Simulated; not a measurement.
# Ba2Sn2Zn2, a composed functional: a self-consistent calculation at fixed positions

Program: an electronic-structure code (development build), plane waves with its own PAW datasets. The cell is a known structure type with other elements put in, at an estimated volume. It was generated, and needn't be a real material.

## Input

Lengths are in Å, energies in eV and positions fractional. Keys for the starting density, mixing and convergence are left out.

```yaml
crystal:
  lattice:
    - [2.296365, 3.977418, 0.0]
    - [-2.296365, 3.977418, 0.0]
    - [0.0, 0.0, 10.13709]
  atoms:
    - { symbol: Ba, position: [0.0, 0.0, 0.0] }
    - { symbol: Ba, position: [0.0, 0.0, 0.5] }
    - { symbol: Sn, position: [0.3333, 0.3334, 0.25] }
    - { symbol: Sn, position: [0.6666, 0.6667, 0.75] }
    - { symbol: Zn, position: [0.3333, 0.3334, 0.75] }
    - { symbol: Zn, position: [0.6666, 0.6667, 0.25] }
kpoints:
  mp_grid: { grid: [5, 5, 2], shift: [0.0, 0.0, 0.0] }
magnetization:
  spin_polarized: false
scf:
  occupations: { method: fermi_dirac }
  lower_state_search: "off"
hamiltonian:
  pseudopotentials: { kind: paw }
  xc: { exchange: b88, correlation: lda }
basis:
  ecutwfc: 420
```

## Result

- Free energy: -31003.5373 eV per cell, -5167.2562 eV per atom (its zero depends on the PAW datasets)
- Energy extrapolated to zero smearing: -31003.4990 eV per cell
- Valence electrons: 72
- k-points at the start of the run: 18
- Spin: not polarised

Electrons near each atom are the smooth valence density's integral over a sphere (radii in Å: Ba 1.40, Sn 1.40, Zn 1.40). The spheres may overlap, only waves up to 11 Å⁻¹ are summed, and the values aren't ionic charges.

| Atom | Electrons |
|---|---|
| Ba 1 | 7.38 |
| Ba 2 | 7.38 |
| Sn 3 | 12.45 |
| Sn 4 | 12.45 |
| Zn 5 | 11.26 |
| Zn 6 | 11.26 |

Long-wave Fourier components of the smooth valence density, as the integral over the cell of the density times exp(-iG·r), in electrons:

| h k l | d, Å | Re | Im |
|---|---|---|---|
| 0 0 2 | 5.069 | -30.8 | 0.00 |
| 0 1 0 | 3.977 | -9.50 | 0.01 |
| 1 0 0 | 3.977 | -9.50 | -0.01 |
| 1 1 0 | 3.977 | -9.49 | 0.00 |
| 0 1 1 | 3.703 | -0.57 | 0.00 |
| 0 1 -1 | 3.703 | 0.57 | 0.00 |
| 1 0 1 | 3.703 | -0.57 | 0.00 |
| 1 0 -1 | 3.703 | 0.57 | 0.00 |
| 1 1 1 | 3.703 | 0.57 | 0.00 |
| 1 1 -1 | 3.703 | -0.57 | 0.00 |
| 0 1 2 | 3.129 | 24.6 | -0.01 |
| 0 1 -2 | 3.129 | 24.6 | -0.01 |
| 1 0 2 | 3.129 | 24.6 | 0.01 |
| 1 0 -2 | 3.129 | 24.6 | 0.01 |

This state isn't known to be the ground state.
